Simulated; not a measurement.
# In4Rh2Eu2RbZn4P3, PBE: a self-consistent calculation at fixed positions

Program: an electronic-structure code (development build), plane waves with its own PAW datasets. The cell is a stack of two films. It was generated, and needn't be a real material.

## Input

Lengths are in Å, energies in eV and positions fractional. Keys for the starting density, mixing and convergence are left out.

```yaml
crystal:
  lattice:
    - [4.348517, -0.037967, 0.001758]
    - [1.070318, 9.642724, -0.086244]
    - [0.003799, -0.084259, 9.383848]
  atoms:
    - { symbol: In, position: [0.468541, 0.866142, 0.0854] }
    - { symbol: In, position: [0.703716, 0.337373, 0.104804] }
    - { symbol: In, position: [0.549766, 0.733356, 0.394886] }
    - { symbol: In, position: [0.272556, 0.243825, 0.355882] }
    - { symbol: Rh, position: [0.671095, 0.433578, 0.376634] }
    - { symbol: Rh, position: [0.304519, 0.153612, 0.077134] }
    - { symbol: Eu, position: [0.096851, 0.564008, 0.175965] }
    - { symbol: Eu, position: [0.887364, 0.013429, 0.271708] }
    - { symbol: Rb, position: [0.029077, 0.348027, 0.608373] }
    - { symbol: Zn, position: [0.488482, 0.013902, 0.62605] }
    - { symbol: Zn, position: [0.007453, 0.01629, 0.836192] }
    - { symbol: Zn, position: [0.504662, 0.69554, 0.616795] }
    - { symbol: Zn, position: [0.993022, 0.695559, 0.838684] }
    - { symbol: P, position: [0.460884, 0.148802, 0.832679] }
    - { symbol: P, position: [0.515452, 0.56073, 0.829883] }
    - { symbol: P, position: [0.993747, 0.855291, 0.619214] }
kpoints:
  mp_grid: { grid: [4, 2, 2], shift: [0.0, 0.5, 0.0] }
magnetization:
  spin_polarized: false
scf:
  occupations: { method: fermi_dirac }
  lower_state_search: "off"
hamiltonian:
  pseudopotentials: { kind: paw }
  xc: pbe
basis:
  ecutwfc: 420
```

## Result

- Free energy: -71526.4810 eV per cell, -4470.4051 eV per atom (its zero depends on the PAW datasets)
- Energy extrapolated to zero smearing: -71525.5230 eV per cell
- Valence electrons: 192
- k-points at the start of the run: 8
- Spin: not polarised

Electrons near each atom are the smooth valence density's integral over a sphere (radii in Å: In 1.40, Rh 1.40, Eu 1.40, Rb 1.40, Zn 1.40, P 1.39). The spheres may overlap, only waves up to 11 Å⁻¹ are summed, and the values aren't ionic charges.

| Atom | Electrons |
|---|---|
| In 1 | 11.41 |
| In 2 | 11.53 |
| In 3 | 11.68 |
| In 4 | 11.60 |
| Rh 5 | 16.18 |
| Rh 6 | 16.25 |
| Eu 7 | 14.70 |
| Eu 8 | 14.75 |
| Rb 9 | 7.57 |
| Zn 10 | 11.19 |
| Zn 11 | 11.15 |
| Zn 12 | 11.60 |
| Zn 13 | 11.12 |
| P 14 | 4.52 |
| P 15 | 4.31 |
| P 16 | 4.39 |

Long-wave Fourier components of the smooth valence density, as its integral over the cell times exp(-iG·r), in electrons:

| h k l | d, Å | Re | Im |
|---|---|---|---|
| 0 1 0 | 9.650 | 8.27 | -2.05 |
| 0 0 1 | 9.383 | 0.85 | -27.7 |
| 0 1 -1 | 6.788 | 32.9 | -19.8 |
| 0 1 1 | 6.668 | -9.07 | 5.78 |
| 0 2 0 | 4.825 | 3.28 | -11.1 |
| 0 0 2 | 4.691 | -14.9 | -9.27 |
| 1 0 0 | 4.326 | -11.6 | -0.95 |
| 0 2 -1 | 4.323 | -7.77 | -8.06 |
| 0 2 1 | 4.260 | 13.8 | -16.4 |
| 0 1 -2 | 4.249 | -1.78 | 3.03 |
| 0 1 2 | 4.190 | -4.27 | -12.8 |
| 1 1 0 | 4.107 | -8.75 | -15.7 |
| 1 0 1 | 3.933 | 20.6 | -8.15 |
| 1 0 -1 | 3.925 | 12.3 | -18.3 |

This state isn't known to be the ground state.
